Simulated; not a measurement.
# Se8Lu4Cd2, PBE: a self-consistent calculation at fixed positions

Program: an electronic-structure code (development build), plane waves with its own PAW datasets. The cell is a known structure type with other elements put in, then strained and with its atoms displaced. It was generated, and needn't be a real material.

## Input

Lengths are in Å, energies in eV and positions fractional. Keys for the starting density, mixing and convergence are left out.

```yaml
crystal:
  lattice:
    - [0.041489, 5.823677, 5.751501]
    - [5.81198, 0.000139, 5.792851]
    - [5.781048, 5.834093, 0.031072]
  atoms:
    - { symbol: Se, position: [0.383688, 0.388183, 0.378591] }
    - { symbol: Se, position: [0.386592, 0.867507, 0.873198] }
    - { symbol: Se, position: [0.386118, 0.382424, 0.848605] }
    - { symbol: Se, position: [0.868467, 0.373159, 0.870331] }
    - { symbol: Se, position: [0.873875, 0.380834, 0.372072] }
    - { symbol: Se, position: [0.861696, 0.874283, 0.866724] }
    - { symbol: Se, position: [0.38287, 0.86836, 0.359084] }
    - { symbol: Se, position: [0.88518, 0.853884, 0.36975] }
    - { symbol: Lu, position: [0.631457, 0.634653, 0.614995] }
    - { symbol: Lu, position: [0.114629, 0.636022, 0.630319] }
    - { symbol: Lu, position: [0.620139, 0.627947, 0.135454] }
    - { symbol: Lu, position: [0.627185, 0.121891, 0.629916] }
    - { symbol: Cd, position: [0.997917, 0.001483, 0.002476] }
    - { symbol: Cd, position: [0.243066, 0.246697, 0.252201] }
kpoints:
  mp_grid: { grid: [3, 3, 3], shift: [0.0, 0.0, 0.0] }
magnetization:
  spin_polarized: false
scf:
  occupations: { method: fermi_dirac }
  lower_state_search: "off"
hamiltonian:
  pseudopotentials: { kind: paw }
  xc: pbe
basis:
  ecutwfc: 420
```

## Result

- Free energy: -119210.9056 eV per cell, -8515.0647 eV per atom (its zero depends on the PAW datasets)
- Energy extrapolated to zero smearing: -119210.9030 eV per cell
- Valence electrons: 268
- k-points at the start of the run: 14
- Spin: not polarised

Electrons near each atom are the smooth valence density's integral over a sphere (radii in Å: Se 1.40, Lu 1.40, Cd 1.40). The spheres may overlap, only waves up to 11 Å⁻¹ are summed, and the values aren't ionic charges.

| Atom | Electrons |
|---|---|
| Se 1 | 15.11 |
| Se 2 | 15.12 |
| Se 3 | 15.11 |
| Se 4 | 15.10 |
| Se 5 | 15.15 |
| Se 6 | 15.16 |
| Se 7 | 15.16 |
| Se 8 | 15.18 |
| Lu 9 | 22.74 |
| Lu 10 | 22.73 |
| Lu 11 | 22.80 |
| Lu 12 | 22.74 |
| Cd 13 | 18.83 |
| Cd 14 | 18.76 |

Long-wave Fourier components of the smooth valence density, as its integral over the cell times exp(-iG·r), in electrons:

| h k l | d, Å | Re | Im |
|---|---|---|---|
| 1 1 1 | 6.710 | -18.7 | -15.5 |
| 0 1 0 | 6.710 | -14.8 | 20.2 |
| 0 0 1 | 6.662 | -16.5 | 13.8 |
| 1 0 0 | 6.646 | -14.9 | 18.8 |
| 1 0 1 | 5.829 | -2.57 | -0.67 |
| 0 1 1 | 5.775 | 6.71 | -0.18 |
| 1 1 0 | 5.756 | -0.72 | -1.25 |
| 1 1 2 | 4.106 | 32.1 | -1.16 |
| 1 2 1 | 4.103 | 31.7 | 0.46 |
| 0 1 -1 | 4.099 | 31.6 | -3.68 |
| 1 -1 0 | 4.099 | 31.5 | 0.44 |
| 2 1 1 | 4.092 | 32.0 | 4.73 |
| 1 0 -1 | 4.052 | 31.6 | -0.49 |
| 2 1 2 | 3.512 | 44.5 | -44.5 |

This state isn't known to be the ground state.
